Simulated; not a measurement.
# Sc4In2Sb4, a composed functional: a self-consistent calculation at fixed positions

Program: an electronic-structure code (development build), plane waves with its own PAW datasets. The cell is a known structure type with other elements put in, then strained and with its atoms displaced. It was generated, and needn't be a real material.

## Input

Lengths are in Å, energies in eV and positions fractional. Keys for the starting density, mixing and convergence are left out.

```yaml
crystal:
  lattice:
    - [7.00151, -0.006932, -0.006545]
    - [-0.006932, 7.333426, -0.097465]
    - [-0.003772, -0.056168, 4.245865]
  atoms:
    - { symbol: Sc, position: [0.181963, 0.680276, 0.505064] }
    - { symbol: Sc, position: [0.315982, 0.226611, 0.561717] }
    - { symbol: Sc, position: [0.813488, 0.299892, 0.487205] }
    - { symbol: Sc, position: [0.673639, 0.820572, 0.490695] }
    - { symbol: In, position: [0.026171, 0.004798, 0.041702] }
    - { symbol: In, position: [0.490832, 0.520583, 0.920335] }
    - { symbol: Sb, position: [0.374181, 0.888077, 0.001483] }
    - { symbol: Sb, position: [0.110836, 0.378265, 0.011969] }
    - { symbol: Sb, position: [0.629498, 0.070958, 0.054451] }
    - { symbol: Sb, position: [0.821295, 0.645626, 0.994616] }
kpoints:
  mp_grid: { grid: [3, 3, 4], shift: [0.0, 0.5, 0.5] }
magnetization:
  spin_polarized: false
scf:
  occupations: { method: fermi_dirac }
  lower_state_search: "off"
hamiltonian:
  pseudopotentials: { kind: paw }
  xc: { exchange: { slater: 0.51, b88: 0.49 }, correlation: pbesol }
basis:
  ecutwfc: 420
```

## Result

- Free energy: -45055.4600 eV per cell, -4505.5460 eV per atom (its zero depends on the PAW datasets)
- Energy extrapolated to zero smearing: -45055.3323 eV per cell
- Valence electrons: 130
- k-points at the start of the run: 18
- Spin: not polarised

Electrons near each atom are the smooth valence density's integral over a sphere (radii in Å: Sc 1.40, In 1.40, Sb 1.40). The spheres may overlap, only waves up to 11 Å⁻¹ are summed, and the values aren't ionic charges.

| Atom | Electrons |
|---|---|
| Sc 1 | 9.53 |
| Sc 2 | 9.64 |
| Sc 3 | 9.52 |
| Sc 4 | 9.85 |
| In 5 | 11.69 |
| In 6 | 11.76 |
| Sb 7 | 13.74 |
| Sb 8 | 13.43 |
| Sb 9 | 13.72 |
| Sb 10 | 13.49 |

Long-wave Fourier components of the smooth valence density, as its integral over the cell times exp(-iG·r), in electrons:

| h k l | d, Å | Re | Im |
|---|---|---|---|
| 0 1 0 | 7.332 | 3.02 | 4.11 |
| 1 0 0 | 7.002 | -3.27 | 0.99 |
| 1 -1 0 | 5.068 | -3.23 | 8.35 |
| 1 1 0 | 5.059 | -12.8 | -3.66 |
| 0 0 1 | 4.245 | 30.4 | -0.01 |
| 0 1 -1 | 3.716 | 5.47 | 13.8 |
| 0 2 0 | 3.666 | 0.82 | 2.00 |
| 1 0 -1 | 3.633 | -5.87 | 5.76 |
| 0 1 1 | 3.632 | 4.49 | -4.44 |
| 1 0 1 | 3.627 | 4.61 | -5.28 |
| 2 0 0 | 3.501 | -7.18 | -4.73 |
| 1 1 -1 | 3.284 | -5.80 | -8.62 |
| 1 -1 1 | 3.282 | 7.11 | 8.19 |
| 1 -2 0 | 3.250 | -16.5 | -1.09 |

This state isn't known to be the ground state.
